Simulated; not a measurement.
# La2Cu2F8, r2SCAN: a self-consistent calculation at fixed positions

Program: an electronic-structure code (development build), plane waves with its own PAW datasets. The cell is a known structure type with other elements put in, then strained and with its atoms displaced. It was generated, and needn't be a real material.

## Input

Lengths are in Å, energies in eV and positions fractional. Keys for the starting density, mixing and convergence are left out.

```yaml
crystal:
  lattice:
    - [0.13241, 5.890919, -0.153785]
    - [5.487685, 0.13241, -0.023408]
    - [2.832511, 3.159242, -5.480154]
  atoms:
    - { symbol: La, position: [0.263553, 0.259899, 0.497972] }
    - { symbol: La, position: [0.751408, 0.767723, 0.49638] }
    - { symbol: Cu, position: [0.504045, 0.008741, 0.998157] }
    - { symbol: Cu, position: [0.001819, 0.507494, 0.997038] }
    - { symbol: F, position: [0.803501, 0.301144, 0.750891] }
    - { symbol: F, position: [0.308562, 0.463743, 0.741412] }
    - { symbol: F, position: [0.447993, 0.948983, 0.744946] }
    - { symbol: F, position: [0.956402, 0.801733, 0.736047] }
    - { symbol: F, position: [0.690021, 0.541278, 0.261111] }
    - { symbol: F, position: [0.192028, 0.699427, 0.255831] }
    - { symbol: F, position: [0.047693, 0.192855, 0.261093] }
    - { symbol: F, position: [0.55664, 0.029897, 0.246841] }
kpoints:
  mp_grid: { grid: [4, 4, 4], shift: [0.5, 0.0, 0.5] }
magnetization:
  spin_polarized: false
scf:
  occupations: { method: fermi_dirac, width: 0.0107 }
  lower_state_search: "off"
hamiltonian:
  pseudopotentials: { kind: paw }
  xc: r2scan
basis:
  ecutwfc: 500
```

## Result

- Free energy: -32285.0012 eV per cell, -2690.4168 eV per atom (its zero depends on the PAW datasets)
- Energy extrapolated to zero smearing: -32285.0012 eV per cell
- Valence electrons: 116
- k-points at the start of the run: 32
- Spin: not polarised

Electrons near each atom are the smooth valence density's integral over a sphere (radii in Å: La 1.40, Cu 1.40, F 0.96). The spheres may overlap, only waves up to 11 Å⁻¹ are summed, and the values aren't ionic charges.

| Atom | Electrons |
|---|---|
| La 1 | 8.06 |
| La 2 | 8.10 |
| Cu 3 | 18.80 |
| Cu 4 | 18.86 |
| F 5 | 6.76 |
| F 6 | 6.76 |
| F 7 | 6.76 |
| F 8 | 6.75 |
| F 9 | 6.76 |
| F 10 | 6.76 |
| F 11 | 6.75 |
| F 12 | 6.75 |

Long-wave Fourier components of the smooth valence density, as its integral over the cell times exp(-iG·r), in electrons:

| h k l | d, Å | Re | Im |
|---|---|---|---|
| 0 0 1 | 5.386 | 17.4 | 0.27 |
| 1 0 1 | 5.280 | 0.50 | 0.45 |
| 1 0 0 | 5.049 | -0.56 | 0.35 |
| 0 1 1 | 4.900 | 0.11 | -1.28 |
| 0 1 0 | 4.873 | 0.57 | 0.97 |
| 1 1 1 | 4.106 | -31.0 | 0.94 |
| 1 -1 0 | 3.921 | -31.0 | 0.14 |
| 1 1 2 | 3.334 | -38.6 | 3.39 |
| 1 -1 1 | 3.217 | -39.1 | -2.30 |
| 1 1 0 | 3.201 | -37.2 | 2.88 |
| 1 0 2 | 3.139 | -0.80 | 0.83 |
| 1 -1 -1 | 3.124 | -39.6 | 0.02 |
| 0 1 2 | 3.013 | 0.91 | -2.10 |
| 0 1 -1 | 2.995 | 0.14 | 0.00 |

This state isn't known to be the ground state.
